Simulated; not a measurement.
# WGa, PBEsol: a self-consistent calculation at fixed positions

Program: an electronic-structure code (development build), plane waves with its own PAW datasets. The cell is a known structure type with other elements put in, at an estimated volume. It was generated, and needn't be a real material.

## Input

Lengths are in Å, energies in eV and positions fractional. Keys for the starting density, mixing and convergence are left out.

```yaml
crystal:
  lattice:
    - [3.284326, 0.0, 0.0]
    - [-1.642163, 2.844314, 0.0]
    - [0.0, 0.0, 3.203599]
  atoms:
    - { symbol: W, position: [0.0, 0.0, 0.0] }
    - { symbol: Ga, position: [0.66667, 0.33333, 0.5] }
kpoints:
  mp_grid: { grid: [6, 6, 6], shift: [0.0, 0.0, 0.0] }
magnetization:
  spin_polarized: false
scf:
  occupations: { method: fermi_dirac }
  lower_state_search: "off"
hamiltonian:
  pseudopotentials: { kind: paw }
  xc: pbesol
basis:
  ecutwfc: 420
```

## Result

- Free energy: -13998.1478 eV per cell, -6999.0739 eV per atom (its zero depends on the PAW datasets)
- Energy extrapolated to zero smearing: -13998.1146 eV per cell
- Valence electrons: 27
- k-points at the start of the run: 28
- Spin: not polarised

Electrons near each atom are the smooth valence density's integral over a sphere (radii in Å: W 1.40, Ga 1.40). The spheres may overlap, only waves up to 11 Å⁻¹ are summed, and the values aren't ionic charges.

| Atom | Electrons |
|---|---|
| W 1 | 12.68 |
| Ga 2 | 12.99 |

Long-wave Fourier components of the smooth valence density, as its integral over the cell times exp(-iG·r), in electrons:

| h k l | d, Å | Re | Im |
|---|---|---|---|
| 0 0 1 | 3.204 | -1.60 | 0.00 |
| 0 1 0 | 2.844 | 2.47 | -7.63 |
| 1 0 0 | 2.844 | 2.47 | 7.63 |
| 1 -1 0 | 2.844 | 2.47 | -7.63 |
| 1 0 1 | 2.127 | 7.96 | -6.26 |
| 1 0 -1 | 2.127 | 7.96 | -6.26 |
| 0 1 1 | 2.127 | 7.96 | 6.26 |
| 0 1 -1 | 2.127 | 7.96 | 6.26 |
| 1 -1 1 | 2.127 | 7.96 | 6.26 |
| 1 -1 -1 | 2.127 | 7.96 | 6.26 |
| 1 1 0 | 1.642 | 8.33 | 0.00 |
| 2 -1 0 | 1.642 | 8.33 | 0.00 |
| 1 -2 0 | 1.642 | 8.33 | 0.00 |
| 0 0 2 | 1.602 | 7.88 | 0.00 |

This state isn't known to be the ground state.
